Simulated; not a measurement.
# VF3Lu, PBE: a self-consistent calculation at fixed positions

Program: an electronic-structure code (development build), plane waves with its own PAW datasets. The cell is a known structure type with other elements put in, at an estimated volume. It was generated, and needn't be a real material.

## Input

Lengths are in Å, energies in eV and positions fractional. Keys for the starting density, mixing and convergence are left out.

```yaml
crystal:
  lattice:
    - [3.840189, 0.0, 0.0]
    - [0.0, 3.840189, 0.0]
    - [0.0, 0.0, 3.840189]
  atoms:
    - { symbol: V, position: [0.5, 0.5, 0.5] }
    - { symbol: F, position: [0.5, 0.5, 0.0] }
    - { symbol: F, position: [0.0, 0.5, 0.5] }
    - { symbol: F, position: [0.5, 0.0, 0.5] }
    - { symbol: Lu, position: [0.0, 0.0, 0.0] }
kpoints:
  mp_grid: { grid: [5, 5, 5], shift: [0.5, 0.5, 0.5] }
magnetization:
  spin_polarized: false
scf:
  occupations: { method: fermi_dirac, width: 0.0285 }
  lower_state_search: "off"
hamiltonian:
  pseudopotentials: { kind: paw }
  xc: pbe
basis:
  ecutwfc: 420
```

## Result

- Free energy: -20068.0899 eV per cell, -4013.6180 eV per atom (its zero depends on the PAW datasets)
- Energy extrapolated to zero smearing: -20068.0715 eV per cell
- Valence electrons: 59
- k-points at the start of the run: 10
- Spin: not polarised

Electrons near each atom are the smooth valence density's integral over a sphere (radii in Å: V 1.40, F 0.96, Lu 1.40). The spheres may overlap, only waves up to 11 Å⁻¹ are summed, and the values aren't ionic charges.

| Atom | Electrons |
|---|---|
| V 1 | 13.58 |
| F 2 | 6.81 |
| F 3 | 6.81 |
| F 4 | 6.81 |
| Lu 5 | 22.87 |

Long-wave Fourier components of the smooth valence density, as its integral over the cell times exp(-iG·r), in electrons:

| h k l | d, Å | Re | Im |
|---|---|---|---|
| 0 0 1 | 3.840 | 3.67 | 0.00 |
| 0 1 0 | 3.840 | 3.67 | 0.00 |
| 1 0 0 | 3.840 | 3.67 | 0.00 |
| 0 1 1 | 2.715 | 18.9 | 0.00 |
| 0 1 -1 | 2.715 | 18.9 | 0.00 |
| 1 0 1 | 2.715 | 18.9 | 0.00 |
| 1 0 -1 | 2.715 | 18.9 | 0.00 |
| 1 1 0 | 2.715 | 18.9 | 0.00 |
| 1 -1 0 | 2.715 | 18.9 | 0.00 |
| 1 1 1 | 2.217 | 20.5 | 0.00 |
| 1 1 -1 | 2.217 | 20.5 | 0.00 |
| 1 -1 1 | 2.217 | 20.5 | 0.00 |
| 1 -1 -1 | 2.217 | 20.5 | 0.00 |
| 0 0 2 | 1.920 | 29.0 | 0.00 |

This state isn't known to be the ground state.
